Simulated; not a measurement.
# Am2Br2O2, PBE +U with spin-orbit coupling: a self-consistent calculation at fixed positions

Program: an electronic-structure code (development build), plane waves with its own PAW datasets. The cell matches entry 1530991 of the Crystallography Open Database, at 1.048 times its volume per atom.

## Input

Lengths are in Å, energies in eV and positions fractional. Keys for the starting density, mixing and convergence are left out.

```yaml
crystal:
  lattice:
    - [4.044239, 0.0, 0.0]
    - [0.0, 4.044239, 0.0]
    - [0.0, 0.0, 7.763476]
  atoms:
    - { symbol: Am, position: [0.0, 0.5, 0.1789] }
    - { symbol: Am, position: [0.5, 0.0, 0.8211] }
    - { symbol: Br, position: [0.0, 0.5, 0.6183] }
    - { symbol: Br, position: [0.5, 0.0, 0.3817] }
    - { symbol: O, position: [0.0, 0.0, 0.0] }
    - { symbol: O, position: [0.5, 0.5, 0.0] }
kpoints:
  mp_grid: { grid: [5, 5, 3], shift: [0.0, 0.0, 0.0] }
magnetization:
  noncollinear: true
  spin_orbit: true
scf:
  occupations: { method: gaussian, width: 0.0436 }
hamiltonian:
  pseudopotentials: { kind: paw_fr }
  xc: pbe
  hubbard:
    projectors: all-electron-ortho-atomic
    sites: [{ species: Am, l: f, u: 2.1, j: 0.4 }]
basis:
  ecutwfc: 420
```

## Result

- Free energy: -38150.4089 eV per cell, -6358.4015 eV per atom (its zero depends on the PAW datasets)
- Energy extrapolated to zero smearing: -38150.4089 eV per cell
- Valence electrons: 60
- k-points at the start of the run: 12
- Spin: spinor wavefunctions, with every site's spin moment under 0.01 μB

Electrons near each atom are the smooth valence density's integral over a sphere (radii in Å: Am 1.40, Br 1.40, O 0.95). The spheres may overlap, only waves up to 11 Å⁻¹ are summed, and the values aren't ionic charges.

| Atom | Electrons |
|---|---|
| Am 1 | 14.13 |
| Am 2 | 14.13 |
| Br 3 | 6.12 |
| Br 4 | 6.12 |
| O 5 | 5.64 |
| O 6 | 5.64 |

Eigenvalues of the Hubbard occupation matrices (spin and orbital together):

- Am 1 5f: 0.02 0.02 0.02 0.02 0.02 0.02 0.03 0.03 0.99 0.99 0.99 0.99 1.00 1.00
- Am 2 5f: 0.02 0.02 0.02 0.02 0.02 0.02 0.03 0.03 0.99 0.99 0.99 0.99 1.00 1.00

Long-wave Fourier components of the smooth valence density, as the integral over the cell of the density times exp(-iG·r), in electrons:

| h k l | d, Å | Re | Im |
|---|---|---|---|
| 0 0 1 | 7.763 | 15.5 | 0.00 |
| 0 0 2 | 3.882 | -2.51 | 0.00 |
| 0 1 1 | 3.587 | 0.00 | 13.2 |
| 0 1 -1 | 3.587 | 0.00 | -13.2 |
| 1 0 1 | 3.587 | 0.00 | -13.2 |
| 1 0 -1 | 3.587 | 0.00 | 13.2 |
| 1 1 0 | 2.860 | -12.7 | 0.00 |
| 1 -1 0 | 2.860 | -12.7 | 0.00 |
| 0 1 2 | 2.800 | 0.00 | 17.3 |
| 0 1 -2 | 2.800 | 0.00 | -17.3 |
| 1 0 2 | 2.800 | 0.00 | -17.3 |
| 1 0 -2 | 2.800 | 0.00 | 17.3 |
| 1 1 1 | 2.683 | 5.23 | 0.00 |
| 1 1 -1 | 2.683 | 5.23 | 0.00 |

A later search on this cell and these settings reached a lower state, so the state above isn't the ground state. An open f shell has many self-consistent states, and a run often ends in a higher one.
